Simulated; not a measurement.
# Sr8Zn4N7, r2SCAN: a self-consistent calculation at fixed positions

Program: an electronic-structure code (development build), plane waves with its own PAW datasets. The cell is a crystal's, with a point defect. It was generated, and needn't be a real material.

## Input

Lengths are in Å, energies in eV and positions fractional. Keys for the starting density, mixing and convergence are left out.

```yaml
crystal:
  lattice:
    - [3.88639, 7.789066, -0.003412]
    - [7.771038, 0.000871, -0.00646]
    - [1.948394, 1.947528, -6.517275]
  atoms:
    - { symbol: Sr, position: [0.160516, 0.086499, 0.302406] }
    - { symbol: Sr, position: [0.18388, 0.577596, 0.308316] }
    - { symbol: Sr, position: [0.661449, 0.343861, 0.334346] }
    - { symbol: Sr, position: [0.672299, 0.820743, 0.319506] }
    - { symbol: Sr, position: [0.339029, 0.171955, 0.692271] }
    - { symbol: Sr, position: [0.330562, 0.678784, 0.685452] }
    - { symbol: Sr, position: [0.830993, 0.431934, 0.661127] }
    - { symbol: Sr, position: [0.823318, 0.928324, 0.668738] }
    - { symbol: Zn, position: [0.992955, 0.998686, 0.017264] }
    - { symbol: Zn, position: [0.972089, 0.510182, 0.023301] }
    - { symbol: Zn, position: [0.512651, 0.231172, 0.010462] }
    - { symbol: Zn, position: [0.481974, 0.746248, 0.99352] }
    - { symbol: "N", position: [0.052089, 0.546688, 0.688194] }
    - { symbol: "N", position: [0.560289, 0.291839, 0.717816] }
    - { symbol: "N", position: [0.591516, 0.788304, 0.715615] }
    - { symbol: "N", position: [0.432405, 0.217743, 0.290249] }
    - { symbol: "N", position: [0.429582, 0.749182, 0.277138] }
    - { symbol: "N", position: [0.941035, 0.458743, 0.295853] }
    - { symbol: "N", position: [0.930245, 0.977695, 0.296256] }
kpoints:
  mp_grid: { grid: [3, 3, 3], shift: [0.0, 0.0, 0.0] }
magnetization:
  spin_polarized: false
scf:
  occupations: { method: fermi_dirac }
  lower_state_search: "off"
hamiltonian:
  pseudopotentials: { kind: paw }
  xc: r2scan
basis:
  ecutwfc: 500
```

## Result

- Free energy: -44448.1975 eV per cell, -2339.3788 eV per atom (its zero depends on the PAW datasets)
- Energy extrapolated to zero smearing: -44448.0927 eV per cell
- Valence electrons: 163
- k-points at the start of the run: 14
- Spin: not polarised

Electrons near each atom are the smooth valence density's integral over a sphere (radii in Å: Sr 1.40, Zn 1.40, N 1.02). The spheres may overlap, only waves up to 11 Å⁻¹ are summed, and the values aren't ionic charges.

| Atom | Electrons |
|---|---|
| Sr 1 | 8.10 |
| Sr 2 | 8.09 |
| Sr 3 | 8.10 |
| Sr 4 | 8.11 |
| Sr 5 | 8.08 |
| Sr 6 | 8.05 |
| Sr 7 | 8.16 |
| Sr 8 | 8.14 |
| Zn 9 | 11.56 |
| Zn 10 | 11.64 |
| Zn 11 | 11.84 |
| Zn 12 | 11.87 |
| N 13 | 4.64 |
| N 14 | 4.76 |
| N 15 | 4.79 |
| N 16 | 4.76 |
| N 17 | 4.76 |
| N 18 | 4.85 |
| N 19 | 4.82 |

Long-wave Fourier components of the smooth valence density, as its integral over the cell times exp(-iG·r), in electrons:

| h k l | d, Å | Re | Im |
|---|---|---|---|
| 1 0 0 | 7.462 | -5.10 | 4.91 |
| 0 1 0 | 6.891 | -3.60 | 2.41 |
| 0 0 1 | 6.516 | 7.40 | -8.40 |
| 1 1 0 | 6.453 | -3.80 | 1.73 |
| 1 0 1 | 5.799 | -3.49 | -9.61 |
| 1 1 1 | 5.789 | -1.33 | -5.68 |
| 0 1 1 | 5.086 | 1.54 | -2.92 |
| 0 1 -1 | 4.447 | 6.17 | 4.35 |
| 1 0 -1 | 4.332 | 2.67 | 4.95 |
| 1 -1 0 | 4.303 | -5.78 | -1.17 |
| 2 1 1 | 4.191 | -5.53 | -5.19 |
| 2 1 0 | 3.988 | -3.23 | -1.60 |
| 1 1 -1 | 3.913 | 5.50 | 1.93 |
| 1 -1 1 | 3.733 | -0.42 | -4.88 |

This state isn't known to be the ground state.
